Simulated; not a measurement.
# Ni2P2Pr, ωPBEh: a self-consistent calculation at fixed positions

Program: an electronic-structure code (development build), plane waves with its own PAW datasets. The cell matches entry 1538580 of the Crystallography Open Database, at 1.039 times its volume per atom.

## Input

Lengths are in Å, energies in eV and positions fractional. Keys for the starting density, mixing and convergence are left out.

```yaml
crystal:
  lattice:
    - [0.0, 4.002272, 0.0]
    - [4.002272, 0.0, 0.0]
    - [2.001136, 2.001136, -4.806879]
  atoms:
    - { symbol: Ni, position: [0.75, 0.25, 0.5], spin: 2.0 }
    - { symbol: Ni, position: [0.25, 0.75, 0.5], spin: -2.0 }
    - { symbol: P, position: [0.375, 0.375, 0.25] }
    - { symbol: P, position: [0.625, 0.625, 0.75] }
    - { symbol: Pr, position: [0.0, 0.0, 0.0], spin: -2.0 }
kpoints:
  mp_grid: { grid: [3, 3, 2], shift: [0, 0, 0] }
magnetization:
  spin_polarized: true
scf:
  occupations: { method: fermi_dirac }
hamiltonian:
  pseudopotentials: { kind: paw }
  xc: wpbeh
basis:
  ecutwfc: 420
```

## Result

The hybrid ran on the mesh above. Its free energy and density were then corrected to a 5×5×4 mesh, by adding the change that a PBE run showed between the two meshes.

- Free energy: -20127.7168 eV per cell, -4025.5434 eV per atom (its zero depends on the PAW datasets)
- Valence electrons: 59
- Spin: collinear
- Total spin moment of the cell: about -1.5 μB

Electrons near each atom are the smooth valence density's integral over a sphere (radii in Å: Ni 1.38, P 1.39, Pr 1.40). The spheres may overlap, only waves up to 11 Å⁻¹ are summed, and the values aren't ionic charges. The spin moments are the program's own, from other spheres that don't overlap.

| Atom | Electrons | Spin moment, μB |
|---|---|---|
| Ni 1 | 17.95 | 0.16 |
| Ni 2 | 17.95 | 0.16 |
| P 3 | 4.82 | 0.04 |
| P 4 | 4.82 | 0.04 |
| Pr 5 | 10.43 | -1.98 |

Long-wave Fourier components of the smooth valence density, as its integral over the cell times exp(-iG·r), in electrons:

| h k l | d, Å | Re | Im |
|---|---|---|---|
| 0 0 1 | 4.807 | -23.1 | 0.00 |
| 0 1 0 | 3.695 | 3.60 | 0.00 |
| 0 1 1 | 3.695 | 3.60 | 0.00 |
| 1 0 0 | 3.695 | 3.60 | 0.00 |
| 1 0 1 | 3.695 | 3.60 | 0.00 |
| 1 1 1 | 2.830 | -18.5 | 0.00 |
| 1 -1 0 | 2.830 | -18.6 | 0.00 |
| 0 1 2 | 2.502 | 5.59 | 0.00 |
| 0 1 -1 | 2.502 | 5.59 | 0.00 |
| 1 0 2 | 2.502 | 5.59 | 0.00 |
| 1 0 -1 | 2.502 | 5.59 | 0.00 |
| 1 1 0 | 2.439 | 28.3 | 0.00 |
| 1 1 2 | 2.439 | 28.3 | 0.00 |
| 1 -1 1 | 2.439 | 28.3 | 0.00 |

This state isn't known to be the ground state. A hybrid can settle in a wrong state on a partly filled d or f shell, so these values are doubtful.
